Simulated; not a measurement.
# AgSe2Cr, HSE06: a self-consistent calculation at fixed positions

Program: an electronic-structure code (development build), plane waves with its own PAW datasets. The cell is a known structure type with other elements put in, then strained and with its atoms displaced. It was generated, and needn't be a real material.

## Input

Lengths are in Å, energies in eV and positions fractional. Keys for the starting density, mixing and convergence are left out.

```yaml
crystal:
  lattice:
    - [1.84108, 3.228471, 0.00088]
    - [-1.908197, 3.267221, 0.00651]
    - [0.011328, -2.156862, 7.324831]
  atoms:
    - { symbol: Ag, position: [0.087324, 0.991382, 0.029953] }
    - { symbol: Se, position: [0.150545, 0.082464, 0.438399] }
    - { symbol: Se, position: [0.255072, 0.239775, 0.775692] }
    - { symbol: Cr, position: [0.803576, 0.823323, 0.570931], spin: 3.0 }
kpoints:
  mp_grid: { grid: [3, 3, 2], shift: [0, 0, 0] }
magnetization:
  spin_polarized: true
scf:
  occupations: { method: fermi_dirac }
hamiltonian:
  pseudopotentials: { kind: paw }
  xc: hse06
basis:
  ecutwfc: 420
```

## Result

The hybrid ran on the mesh above. Its free energy and density were then corrected to a 6×6×3 mesh, by adding the change that a PBE run showed between the two meshes.

- Free energy: -21911.4558 eV per cell, -5477.8639 eV per atom (its zero depends on the PAW datasets)
- Valence electrons: 65
- k-points at the start of the run: 10
- Spin: collinear
- Total spin moment of the cell: about 3.0 μB

Electrons near each atom are the smooth valence density's integral over a sphere (radii in Å: Ag 1.40, Se 1.40, Cr 1.40). The spheres may overlap, only waves up to 11 Å⁻¹ are summed, and the values aren't ionic charges. The spin moments are the program's own, from other spheres that don't overlap.

| Atom | Electrons | Spin moment, μB |
|---|---|---|
| Ag 1 | 17.88 | -0.03 |
| Se 2 | 15.40 | -0.17 |
| Se 3 | 15.21 | -0.15 |
| Cr 4 | 13.57 | 2.95 |

Long-wave Fourier components of the smooth valence density, as its integral over the cell times exp(-iG·r), in electrons:

| h k l | d, Å | Re | Im |
|---|---|---|---|
| 0 0 1 | 7.327 | -5.71 | 11.3 |
| 0 0 2 | 3.664 | 17.0 | -0.95 |
| 0 1 0 | 3.242 | 28.4 | -7.50 |
| 1 1 -1 | 3.211 | 22.8 | 14.7 |
| 1 0 0 | 3.183 | 20.7 | -18.1 |
| 0 1 -1 | 3.136 | -5.30 | -0.23 |
| 1 1 0 | 3.116 | -5.24 | -10.8 |
| 1 0 -1 | 3.090 | -0.41 | -4.74 |
| 0 1 1 | 2.819 | 4.91 | -6.83 |
| 1 1 -2 | 2.793 | 6.28 | -6.83 |
| 1 0 1 | 2.775 | 3.95 | -10.9 |
| 0 1 -2 | 2.622 | 5.84 | 12.2 |
| 1 1 1 | 2.615 | 5.69 | -16.3 |
| 1 0 -2 | 2.599 | 2.38 | 4.94 |

This state isn't known to be the ground state.
